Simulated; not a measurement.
# Cu4Ga4S8, PBE: a self-consistent calculation at fixed positions

Program: an electronic-structure code (development build), plane waves with its own PAW datasets. The cell is strained, with displaced atoms. It was generated, and needn't be a real material.

## Input

Lengths are in Å, energies in eV and positions fractional. Keys for the starting density, mixing and convergence are left out.

```yaml
crystal:
  lattice:
    - [-2.493462, 2.659644, 5.020779]
    - [5.253936, -0.022608, 0.147859]
    - [2.448246, 7.87093, -4.988724]
  atoms:
    - { symbol: Cu, position: [0.005483, 0.006686, 0.998843] }
    - { symbol: Cu, position: [0.498703, 0.003405, 0.496214] }
    - { symbol: Cu, position: [0.116781, 0.256236, 0.625063] }
    - { symbol: Cu, position: [0.621842, 0.253882, 0.126743] }
    - { symbol: Ga, position: [0.254569, 0.510304, 0.248908] }
    - { symbol: Ga, position: [0.753965, 0.494111, 0.753672] }
    - { symbol: Ga, position: [0.367729, 0.74764, 0.875346] }
    - { symbol: Ga, position: [0.868798, 0.742091, 0.369343] }
    - { symbol: S, position: [0.312312, 0.375945, 0.065737] }
    - { symbol: S, position: [0.811949, 0.378089, 0.564424] }
    - { symbol: S, position: [0.182783, 0.121335, 0.434762] }
    - { symbol: S, position: [0.67696, 0.122874, 0.934656] }
    - { symbol: S, position: [0.058966, 0.870759, 0.811873] }
    - { symbol: S, position: [0.56421, 0.872947, 0.311961] }
    - { symbol: S, position: [0.447932, 0.626463, 0.689046] }
    - { symbol: S, position: [0.943559, 0.624311, 0.186313] }
kpoints:
  mp_grid: { grid: [3, 4, 2], shift: [0.0, 0.0, 0.5] }
magnetization:
  spin_polarized: false
scf:
  occupations: { method: fermi_dirac }
  lower_state_search: "off"
hamiltonian:
  pseudopotentials: { kind: paw }
  xc: pbe
basis:
  ecutwfc: 420
```

## Result

- Free energy: -48857.4556 eV per cell, -3053.5910 eV per atom (its zero depends on the PAW datasets)
- Energy extrapolated to zero smearing: -48857.4556 eV per cell
- Valence electrons: 176
- k-points at the start of the run: 12
- Spin: not polarised

Electrons near each atom are the smooth valence density's integral over a sphere (radii in Å: Cu 1.40, Ga 1.40, S 1.32). The spheres may overlap, only waves up to 11 Å⁻¹ are summed, and the values aren't ionic charges.

| Atom | Electrons |
|---|---|
| Cu 1 | 18.92 |
| Cu 2 | 18.94 |
| Cu 3 | 18.92 |
| Cu 4 | 18.96 |
| Ga 5 | 12.59 |
| Ga 6 | 12.61 |
| Ga 7 | 12.52 |
| Ga 8 | 12.53 |
| S 9 | 5.64 |
| S 10 | 5.63 |
| S 11 | 5.54 |
| S 12 | 5.57 |
| S 13 | 5.61 |
| S 14 | 5.63 |
| S 15 | 5.57 |
| S 16 | 5.63 |

Long-wave Fourier components of the smooth valence density, as the integral over the cell of the density times exp(-iG·r), in electrons:

| h k l | d, Å | Re | Im |
|---|---|---|---|
| 0 0 1 | 9.325 | 0.62 | -0.75 |
| 1 0 0 | 5.714 | 0.23 | -0.20 |
| 1 0 -1 | 5.080 | 0.39 | -3.37 |
| 0 1 0 | 4.774 | 10.2 | -12.5 |
| 1 0 1 | 4.687 | 11.4 | 12.3 |
| 0 0 2 | 4.662 | 10.4 | -10.7 |
| 0 1 1 | 4.615 | 1.14 | -0.15 |
| 1 -1 -1 | 4.558 | 13.9 | -11.8 |
| 1 -1 0 | 4.544 | -1.84 | -0.39 |
| 0 1 -1 | 3.959 | -1.01 | 0.27 |
| 1 0 -2 | 3.784 | -0.09 | -0.64 |
| 1 -1 -2 | 3.758 | -0.86 | 0.52 |
| 1 -1 1 | 3.733 | 0.03 | -1.91 |
| 0 1 2 | 3.700 | 0.09 | -0.08 |

This state isn't known to be the ground state.
